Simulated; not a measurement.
# Y2O4Cu2, PBE +U: a self-consistent calculation at fixed positions

Program: an electronic-structure code (development build), plane waves with its own PAW datasets. The cell is strained, with displaced atoms. It was generated, and needn't be a real material.

## Input

Lengths are in Å, energies in eV and positions fractional. Keys for the starting density, mixing and convergence are left out.

```yaml
crystal:
  lattice:
    - [1.826813, 3.151256, 0.004224]
    - [-1.822627, 3.14884, 6.9e-05]
    - [0.013387, 0.007987, 11.717313]
  atoms:
    - { symbol: "Y", position: [0.002786, 0.987689, 0.003621] }
    - { symbol: "Y", position: [0.003663, 0.983596, 0.500994] }
    - { symbol: O, position: [0.322493, 0.342381, 0.092959] }
    - { symbol: O, position: [0.645184, 0.675697, 0.589716] }
    - { symbol: O, position: [0.329604, 0.339373, 0.415097] }
    - { symbol: O, position: [0.666068, 0.665513, 0.912808] }
    - { symbol: Cu, position: [0.319784, 0.330479, 0.247676] }
    - { symbol: Cu, position: [0.66409, 0.671728, 0.752648] }
kpoints:
  mp_grid: { grid: [6, 6, 2], shift: [0.5, 0.0, 0.5] }
magnetization:
  spin_polarized: false
scf:
  occupations: { method: methfessel_paxton, width: 0.0176 }
hamiltonian:
  pseudopotentials: { kind: paw }
  xc: pbe
  hubbard:
    projectors: all-electron-ortho-atomic
    sites: [{ species: Cu, l: d, u_eff: 5.18 }]
basis:
  ecutwfc: 420
```

## Result

- Free energy: -23224.9794 eV per cell, -2903.1224 eV per atom (its zero depends on the PAW datasets)
- Energy extrapolated to zero smearing: -23224.9794 eV per cell
- Valence electrons: 84
- k-points at the start of the run: 36
- Spin: not polarised

Electrons near each atom are the smooth valence density's integral over a sphere (radii in Å: Y 1.40, O 0.95, Cu 1.40). The spheres may overlap, only waves up to 11 Å⁻¹ are summed, and the values aren't ionic charges.

| Atom | Electrons |
|---|---|
| Y 1 | 8.84 |
| Y 2 | 8.88 |
| O 3 | 5.70 |
| O 4 | 5.67 |
| O 5 | 5.67 |
| O 6 | 5.68 |
| Cu 7 | 18.80 |
| Cu 8 | 18.73 |

Eigenvalues of the Hubbard occupation matrices (for one spin):

- Cu 7 3d: 0.89 1.00 1.00 1.00 1.00
- Cu 8 3d: 0.89 1.00 1.00 1.00 1.00

Long-wave Fourier components of the smooth valence density, as the integral over the cell of the density times exp(-iG·r), in electrons:

| h k l | d, Å | Re | Im |
|---|---|---|---|
| 0 0 1 | 11.717 | 0.45 | -0.19 |
| 0 0 2 | 5.859 | -7.86 | -0.75 |
| 0 0 3 | 3.906 | -2.06 | -0.29 |
| 1 0 0 | 3.160 | -12.5 | -1.50 |
| 0 1 0 | 3.156 | -12.8 | 1.44 |
| 1 1 0 | 3.150 | -14.4 | -0.13 |
| 1 0 1 | 3.053 | -33.8 | -1.48 |
| 1 0 -1 | 3.049 | 34.6 | 2.27 |
| 0 1 -1 | 3.048 | 33.6 | -0.47 |
| 0 1 1 | 3.046 | -34.5 | 0.36 |
| 1 1 1 | 3.043 | 32.4 | 0.96 |
| 1 1 -1 | 3.041 | -33.4 | -1.39 |
| 0 0 4 | 2.929 | 28.4 | 0.01 |
| 1 0 2 | 2.784 | 17.7 | 0.34 |

This state isn't known to be the ground state.
